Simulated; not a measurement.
# CoO2H, HSE06: a self-consistent calculation at fixed positions

Program: an electronic-structure code (development build), plane waves with its own PAW datasets. The cell is strained, with displaced atoms. It was generated, and needn't be a real material.

## Input

Lengths are in Å, energies in eV and positions fractional. Keys for the starting density, mixing and convergence are left out.

```yaml
crystal:
  lattice:
    - [2.942159, 0.035995, -0.010823]
    - [-1.439907, 2.48631, -0.067235]
    - [-1.47757, 0.685938, 4.423752]
  atoms:
    - { symbol: Co, position: [0.995394, 0.014369, 0.995942], spin: 3.0 }
    - { symbol: O, position: [0.414248, 0.601352, 0.208934] }
    - { symbol: O, position: [0.609053, 0.396883, 0.782836] }
    - { symbol: H, position: [0.497089, 0.498545, 0.484817] }
kpoints:
  mp_grid: { grid: [4, 4, 2], shift: [0, 0, 0] }
magnetization:
  spin_polarized: true
scf:
  occupations: { method: fermi_dirac }
hamiltonian:
  pseudopotentials: { kind: paw }
  xc: hse06
basis:
  ecutwfc: 420
```

## Result

The hybrid ran on the mesh above. Its free energy and density were then corrected to a 7×7×4 mesh, by adding the change that a PBE run showed between the two meshes.

- Free energy: -6274.1093 eV per cell, -1568.5273 eV per atom (its zero depends on the PAW datasets)
- Valence electrons: 30
- k-points at the start of the run: 20
- Spin: collinear, with every site's spin moment under 0.01 μB

Electrons near each atom are the smooth valence density's integral over a sphere (radii in Å: Co 1.39, O 0.95, H 0.66). The spheres may overlap, only waves up to 11 Å⁻¹ are summed, and the values aren't ionic charges.

| Atom | Electrons |
|---|---|
| Co 1 | 17.68 |
| O 2 | 5.81 |
| O 3 | 5.78 |
| H 4 | 0.70 |

Long-wave Fourier components of the smooth valence density, as the integral over the cell of the density times exp(-iG·r), in electrons:

| h k l | d, Å | Re | Im |
|---|---|---|---|
| 0 0 1 | 4.437 | 16.1 | 0.37 |
| 1 0 0 | 2.500 | 4.47 | 0.79 |
| 0 1 0 | 2.484 | 4.54 | -1.05 |
| 1 -1 -1 | 2.455 | 4.16 | 1.76 |
| 1 0 -1 | 2.421 | 14.2 | -0.28 |
| 1 -1 0 | 2.366 | 13.4 | 1.10 |
| 0 1 1 | 2.297 | 13.8 | -0.56 |
| 0 0 2 | 2.218 | 4.49 | 0.27 |
| 0 1 -1 | 2.057 | 5.22 | -1.08 |
| 1 0 1 | 1.996 | 5.32 | 0.78 |
| 1 -1 -2 | 1.981 | 5.59 | 1.15 |
| 1 0 -2 | 1.880 | 14.2 | -0.82 |
| 1 -1 1 | 1.848 | 13.8 | 0.97 |
| 0 1 2 | 1.772 | 13.1 | -0.11 |

This state isn't known to be the ground state. A hybrid can settle in a wrong state on a partly filled d or f shell, so these values are doubtful.
